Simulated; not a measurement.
# Na3F6PH4Pt, r2SCAN: a self-consistent calculation at fixed positions

Program: an electronic-structure code (development build), plane waves with its own PAW datasets. The cell is a stack of two films. It was generated, and needn't be a real material.

## Input

Lengths are in Å, energies in eV and positions fractional. Keys for the starting density, mixing and convergence are left out.

```yaml
crystal:
  lattice:
    - [5.150699, -0.075098, 0.040802]
    - [-2.527395, 4.477485, -0.084654]
    - [0.072382, -0.131639, 9.15507]
  atoms:
    - { symbol: Na, position: [0.507707, 0.1394, 0.309705] }
    - { symbol: F, position: [0.699907, 0.944529, 0.159534] }
    - { symbol: F, position: [0.130959, 0.97907, 0.150948] }
    - { symbol: F, position: [0.322272, 0.338129, 0.446595] }
    - { symbol: F, position: [0.903226, 0.361319, 0.434138] }
    - { symbol: F, position: [0.323, 0.76359, 0.44766] }
    - { symbol: F, position: [0.700094, 0.552483, 0.151881] }
    - { symbol: P, position: [0.841508, 0.806114, 0.045353] }
    - { symbol: H, position: [0.343089, 0.81783, 0.828674] }
    - { symbol: H, position: [0.904658, 0.398386, 0.848643] }
    - { symbol: H, position: [0.061311, 0.228475, 0.64898] }
    - { symbol: H, position: [0.482524, 0.638267, 0.659159] }
    - { symbol: Pt, position: [0.177981, 0.517011, 0.753319] }
    - { symbol: Na, position: [0.520617, 0.173837, 0.653911] }
    - { symbol: Na, position: [0.840542, 0.821746, 0.855156] }
kpoints:
  mp_grid: { grid: [4, 4, 2], shift: [0.0, 0.0, 0.5] }
magnetization:
  spin_polarized: false
scf:
  occupations: { method: fermi_dirac, width: 0.0188 }
  lower_state_search: "off"
hamiltonian:
  pseudopotentials: { kind: paw }
  xc: r2scan
basis:
  ecutwfc: 500
```

## Result

- Free energy: -22675.4668 eV per cell, -1511.6978 eV per atom (its zero depends on the PAW datasets)
- Energy extrapolated to zero smearing: -22675.4569 eV per cell
- Valence electrons: 96
- k-points at the start of the run: 16
- Spin: not polarised

Electrons near each atom are the smooth valence density's integral over a sphere (radii in Å: Na 1.40, F 0.96, P 1.39, H 0.66, Pt 1.40). The spheres may overlap, only waves up to 11 Å⁻¹ are summed, and the values aren't ionic charges.

| Atom | Electrons |
|---|---|
| Na 1 | 8.67 |
| F 2 | 6.86 |
| F 3 | 6.83 |
| F 4 | 6.53 |
| F 5 | 6.52 |
| F 6 | 6.52 |
| F 7 | 6.91 |
| P 8 | 8.71 |
| H 9 | 0.82 |
| H 10 | 0.80 |
| H 11 | 0.71 |
| H 12 | 0.69 |
| Pt 13 | 17.65 |
| Na 14 | 8.25 |
| Na 15 | 9.12 |

Long-wave Fourier components of the smooth valence density, as its integral over the cell times exp(-iG·r), in electrons:

| h k l | d, Å | Re | Im |
|---|---|---|---|
| 0 0 1 | 9.151 | -6.20 | 0.63 |
| 0 0 2 | 4.576 | -15.8 | -0.29 |
| 1 -1 0 | 4.462 | -5.70 | 1.10 |
| 1 0 0 | 4.449 | -3.09 | -3.73 |
| 0 1 0 | 4.439 | -2.89 | -0.45 |
| 1 -1 1 | 4.056 | 5.27 | -8.00 |
| 0 1 -1 | 4.040 | 11.9 | 34.5 |
| 1 0 -1 | 4.002 | 0.08 | 7.01 |
| 1 0 1 | 4.000 | 23.3 | 25.0 |
| 1 -1 -1 | 3.967 | 32.1 | 2.69 |
| 0 1 1 | 3.950 | 4.52 | 2.76 |
| 1 -1 2 | 3.240 | -1.35 | -7.54 |
| 0 1 -2 | 3.233 | 1.34 | 7.95 |
| 1 0 -2 | 3.191 | -4.12 | -3.69 |

This state isn't known to be the ground state.
